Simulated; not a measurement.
# Ir2Sn8Eu2, r2SCAN: a self-consistent calculation at fixed positions

Program: an electronic-structure code (development build), plane waves with its own PAW datasets. The cell is a known structure type with other elements put in, then strained and with its atoms displaced. It was generated, and needn't be a real material.

## Input

Lengths are in Å, energies in eV and positions fractional. Keys for the starting density, mixing and convergence are left out.

```yaml
crystal:
  lattice:
    - [0.179962, 6.856539, -0.001995]
    - [7.116253, 0.179962, 0.158062]
    - [3.512201, 3.519966, -5.82608]
  atoms:
    - { symbol: Ir, position: [0.258857, 0.253204, 0.502868] }
    - { symbol: Ir, position: [0.743765, 0.778584, 0.495018] }
    - { symbol: Sn, position: [0.704878, 0.50268, 0.284967] }
    - { symbol: Sn, position: [0.486503, 0.017246, 0.304378] }
    - { symbol: Sn, position: [0.036291, 0.194368, 0.276155] }
    - { symbol: Sn, position: [0.176268, 0.698358, 0.276249] }
    - { symbol: Sn, position: [0.804915, 0.297361, 0.739361] }
    - { symbol: Sn, position: [0.012749, 0.791076, 0.702799] }
    - { symbol: Sn, position: [0.475836, 0.969492, 0.713853] }
    - { symbol: Sn, position: [0.319438, 0.48882, 0.707682] }
    - { symbol: Eu, position: [0.997029, 0.998489, 0.007746] }
    - { symbol: Eu, position: [0.525895, 0.512091, 0.956114] }
kpoints:
  mp_grid: { grid: [3, 3, 3], shift: [0.0, 0.5, 0.5] }
magnetization:
  spin_polarized: false
scf:
  occupations: { method: fermi_dirac, width: 0.0127 }
  lower_state_search: standard
hamiltonian:
  pseudopotentials: { kind: paw }
  xc: r2scan
basis:
  ecutwfc: 500
```

## Result

- Free energy: -89753.8584 eV per cell, -7479.4882 eV per atom (its zero depends on the PAW datasets)
- Energy extrapolated to zero smearing: -89753.8529 eV per cell
- Valence electrons: 180
- k-points at the start of the run: 14
- Spin: not polarised

Electrons near each atom are the smooth valence density's integral over a sphere (radii in Å: Ir 1.40, Sn 1.40, Eu 1.40). The spheres may overlap, only waves up to 11 Å⁻¹ are summed, and the values aren't ionic charges.

| Atom | Electrons |
|---|---|
| Ir 1 | 15.94 |
| Ir 2 | 16.07 |
| Sn 3 | 12.20 |
| Sn 4 | 12.33 |
| Sn 5 | 12.24 |
| Sn 6 | 12.25 |
| Sn 7 | 12.30 |
| Sn 8 | 12.26 |
| Sn 9 | 12.36 |
| Sn 10 | 12.29 |
| Eu 11 | 14.93 |
| Eu 12 | 14.98 |

Long-wave Fourier components of the smooth valence density, as its integral over the cell times exp(-iG·r), in electrons:

| h k l | d, Å | Re | Im |
|---|---|---|---|
| 0 1 0 | 6.211 | 1.97 | 1.56 |
| 0 1 1 | 5.968 | -4.89 | -6.25 |
| 1 0 1 | 5.930 | 3.29 | -2.48 |
| 1 0 0 | 5.918 | -0.42 | -2.63 |
| 0 0 1 | 5.900 | -21.9 | 3.06 |
| 1 1 1 | 5.063 | 32.7 | 0.28 |
| 1 -1 0 | 4.809 | 26.2 | -3.73 |
| 1 1 0 | 3.901 | 4.89 | -2.59 |
| 1 -1 1 | 3.788 | -0.68 | -1.21 |
| 1 1 2 | 3.785 | 2.95 | 6.28 |
| 1 -1 -1 | 3.670 | 6.37 | -1.07 |
| 0 2 1 | 3.552 | 12.5 | -4.96 |
| 0 1 -1 | 3.509 | -1.46 | 3.10 |
| 2 0 1 | 3.425 | 11.5 | -0.14 |

This state isn't known to be the ground state.
